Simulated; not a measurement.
# Si2ThOs2, PBE: a self-consistent calculation at fixed positions

Program: an electronic-structure code (development build), plane waves with its own PAW datasets. The cell is strained, with displaced atoms. It was generated, and needn't be a real material.

## Input

Lengths are in Å, energies in eV and positions fractional. Keys for the starting density, mixing and convergence are left out.

```yaml
crystal:
  lattice:
    - [0.012332, 4.184766, 0.036534]
    - [4.145581, 0.012332, -0.053229]
    - [2.141274, 2.055778, -4.888025]
  atoms:
    - { symbol: Si, position: [0.38597, 0.387565, 0.248095] }
    - { symbol: Si, position: [0.633315, 0.626064, 0.751134] }
    - { symbol: Th, position: [0.987108, 0.984927, 0.012183] }
    - { symbol: Os, position: [0.721443, 0.240877, 0.505786] }
    - { symbol: Os, position: [0.261059, 0.751627, 0.491395] }
kpoints:
  mp_grid: { grid: [5, 5, 4], shift: [0.5, 0.5, 0.5] }
magnetization:
  spin_polarized: false
scf:
  occupations: { method: fermi_dirac, width: 0.0648 }
  lower_state_search: "off"
hamiltonian:
  pseudopotentials: { kind: paw }
  xc: pbe
basis:
  ecutwfc: 420
```

## Result

- Free energy: -37277.7831 eV per cell, -7455.5566 eV per atom (its zero depends on the PAW datasets)
- Energy extrapolated to zero smearing: -37277.7629 eV per cell
- Valence electrons: 52
- k-points at the start of the run: 50
- Spin: not polarised

Electrons near each atom are the smooth valence density's integral over a sphere (radii in Å: Si 1.40, Th 1.40, Os 1.40). The spheres may overlap, only waves up to 11 Å⁻¹ are summed, and the values aren't ionic charges.

| Atom | Electrons |
|---|---|
| Si 1 | 4.21 |
| Si 2 | 4.12 |
| Th 3 | 8.60 |
| Os 4 | 15.20 |
| Os 5 | 15.17 |

Long-wave Fourier components of the smooth valence density, as its integral over the cell times exp(-iG·r), in electrons:

| h k l | d, Å | Re | Im |
|---|---|---|---|
| 0 0 1 | 4.878 | -18.0 | -0.82 |
| 1 0 0 | 3.870 | 0.33 | 0.49 |
| 0 1 1 | 3.850 | 3.52 | 0.23 |
| 1 0 1 | 3.821 | 4.94 | 0.30 |
| 0 1 0 | 3.780 | 3.76 | 0.68 |
| 1 1 1 | 2.954 | -12.0 | -1.45 |
| 1 -1 0 | 2.935 | -12.1 | -0.66 |
| 0 1 2 | 2.591 | 2.76 | -0.24 |
| 1 0 -1 | 2.590 | 6.17 | 0.48 |
| 1 -1 -1 | 2.550 | 17.4 | 0.50 |
| 1 0 2 | 2.546 | 2.89 | -0.27 |
| 1 1 2 | 2.533 | 17.2 | 1.52 |
| 0 1 -1 | 2.527 | 2.07 | 0.37 |
| 1 1 0 | 2.520 | 17.0 | 1.59 |

This state isn't known to be the ground state.
